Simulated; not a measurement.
# B2Sn5Rh6, PBE: a self-consistent calculation at fixed positions

Program: an electronic-structure code (development build), plane waves with its own PAW datasets. The cell is a slab in vacuum. It was generated, and needn't be a real material.

## Input

Lengths are in Å, energies in eV and positions fractional. Keys for the starting density, mixing and convergence are left out.

```yaml
crystal:
  lattice:
    - [5.553622, 0.0, 0.0]
    - [0.013552, -6.513228, 0.0]
    - [0.0, 0.0, 21.17546769]
  atoms:
    - { symbol: B, position: [0.496524, 0.938513, 0.4033204] }
    - { symbol: Sn, position: [0.000829, 0.632408, 0.56351467] }
    - { symbol: Sn, position: [0.023421, 0.114807, 0.5204198] }
    - { symbol: Sn, position: [0.012085, 0.532242, 0.40476354] }
    - { symbol: B, position: [0.056212, 0.905132, 0.40457333] }
    - { symbol: Sn, position: [0.508612, 0.425804, 0.49076891] }
    - { symbol: Sn, position: [0.488892, 0.940233, 0.58028118] }
    - { symbol: Rh, position: [0.262719, 0.319256, 0.59177306] }
    - { symbol: Rh, position: [0.727473, 0.178524, 0.4075414] }
    - { symbol: Rh, position: [0.267102, 0.829761, 0.47489049] }
    - { symbol: Rh, position: [0.717008, 0.326101, 0.5985921] }
    - { symbol: Rh, position: [0.259219, 0.180459, 0.4014079] }
    - { symbol: Rh, position: [0.727566, 0.800921, 0.47636089] }
kpoints:
  mp_grid: { grid: [3, 3, 1], shift: [0.0, 0.5, 0.0] }
magnetization:
  spin_polarized: false
scf:
  occupations: { method: cold, width: 0.0702 }
  lower_state_search: "off"
hamiltonian:
  pseudopotentials: { kind: paw }
  xc: pbe
efield:
  axis: 3
  dipole_correction: true
  amplitude: -0.005
basis:
  ecutwfc: 420
```

## Result

- Free energy: -68846.7541 eV per cell, -5295.9042 eV per atom (its zero depends on the PAW datasets)
- Energy extrapolated to zero smearing: -68846.7506 eV per cell
- Valence electrons: 178
- k-points at the start of the run: 5
- Spin: not polarised

Electrons near each atom are the smooth valence density's integral over a sphere (radii in Å: B 1.15, Sn 1.40, Rh 1.40). The spheres may overlap, only waves up to 11 Å⁻¹ are summed, and the values aren't ionic charges.

| Atom | Electrons |
|---|---|
| B 1 | 2.94 |
| Sn 2 | 12.37 |
| Sn 3 | 12.50 |
| Sn 4 | 12.26 |
| B 5 | 2.81 |
| Sn 6 | 12.35 |
| Sn 7 | 12.25 |
| Rh 8 | 16.45 |
| Rh 9 | 16.34 |
| Rh 10 | 16.87 |
| Rh 11 | 16.24 |
| Rh 12 | 16.47 |
| Rh 13 | 16.50 |

Long-wave Fourier components of the smooth valence density, as its integral over the cell times exp(-iG·r), in electrons:

| h k l | d, Å | Re | Im |
|---|---|---|---|
| 0 0 1 | 21.175 | -157 | -3.32 |
| 0 0 2 | 10.588 | 104 | 4.92 |
| 0 0 3 | 7.059 | -39.0 | -4.30 |
| 0 1 0 | 6.513 | 5.70 | -22.5 |
| 0 1 1 | 6.225 | -4.14 | 6.60 |
| 0 1 -1 | 6.225 | -7.81 | 23.7 |
| 1 0 0 | 5.554 | 0.51 | -4.10 |
| 0 1 2 | 5.548 | 2.93 | 17.3 |
| 0 1 -2 | 5.548 | 10.4 | -10.2 |
| 1 0 1 | 5.372 | -1.57 | -1.90 |
| 1 0 -1 | 5.372 | 1.07 | 9.05 |
| 0 0 4 | 5.294 | -14.6 | 2.55 |
| 1 0 2 | 4.918 | 0.87 | 5.36 |
| 1 0 -2 | 4.918 | -1.73 | -9.79 |

This state isn't known to be the ground state.
